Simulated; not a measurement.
# Os2Si2Dy, r2SCAN: a self-consistent calculation at fixed positions

Program: an electronic-structure code (development build), plane waves with its own PAW datasets. The cell is a crystal's, with a point defect. It was generated, and needn't be a real material.

## Input

Lengths are in Å, energies in eV and positions fractional. Keys for the starting density, mixing and convergence are left out.

```yaml
crystal:
  lattice:
    - [-0.027915, 4.03996, -0.035015]
    - [3.969603, -0.027915, -0.032075]
    - [2.008773, 2.047427, -4.90536]
  atoms:
    - { symbol: Os, position: [0.706447, 0.249712, 0.503851] }
    - { symbol: Os, position: [0.264273, 0.757517, 0.520266] }
    - { symbol: Si, position: [0.365207, 0.393687, 0.251917] }
    - { symbol: Si, position: [0.596441, 0.592987, 0.79141] }
    - { symbol: Dy, position: [0.011277, 0.971667, 0.006912] }
kpoints:
  mp_grid: { grid: [5, 5, 4], shift: [0.0, 0.0, 0.0] }
magnetization:
  spin_polarized: true
scf:
  occupations: { method: tetrahedron }
hamiltonian:
  pseudopotentials: { kind: paw }
  xc: r2scan
basis:
  ecutwfc: 500
```

## Result

- Free energy: -34694.4317 eV per cell, -6938.8863 eV per atom (its zero depends on the PAW datasets)
- Valence electrons: 60
- k-points at the start of the run: 51
- Spin: collinear
- Total spin moment of the cell: about 4.9 μB

Electrons near each atom are the smooth valence density's integral over a sphere (radii in Å: Os 1.40, Si 1.40, Dy 1.40). The spheres may overlap, only waves up to 11 Å⁻¹ are summed, and the values aren't ionic charges. The spin moments are the program's own, from other spheres that don't overlap.

| Atom | Electrons | Spin moment, μB |
|---|---|---|
| Os 1 | 15.32 | 0.02 |
| Os 2 | 15.31 | 0.03 |
| Si 3 | 4.42 | 0.00 |
| Si 4 | 4.24 | -0.01 |
| Dy 5 | 17.88 | 4.87 |

Long-wave Fourier components of the smooth valence density, as its integral over the cell times exp(-iG·r), in electrons:

| h k l | d, Å | Re | Im |
|---|---|---|---|
| 0 0 1 | 4.871 | -8.67 | 1.14 |
| 1 0 1 | 3.754 | 16.8 | -1.53 |
| 1 0 0 | 3.708 | 7.74 | -1.73 |
| 0 1 1 | 3.696 | 10.2 | 2.35 |
| 0 1 0 | 3.655 | 11.7 | 2.41 |
| 1 -1 0 | 2.851 | -3.39 | -4.82 |
| 1 1 1 | 2.811 | -2.75 | 0.93 |
| 1 0 2 | 2.553 | 7.32 | -1.58 |
| 0 1 2 | 2.533 | 13.5 | 0.49 |
| 1 0 -1 | 2.510 | 13.4 | 0.18 |
| 0 1 -1 | 2.494 | 11.4 | 2.48 |
| 1 -1 1 | 2.461 | 24.4 | -2.53 |
| 1 -1 -1 | 2.460 | 24.5 | 0.56 |
| 1 1 2 | 2.460 | 24.2 | -0.92 |

This state isn't known to be the ground state. An open f shell has many self-consistent states, and a run often ends in a higher one.
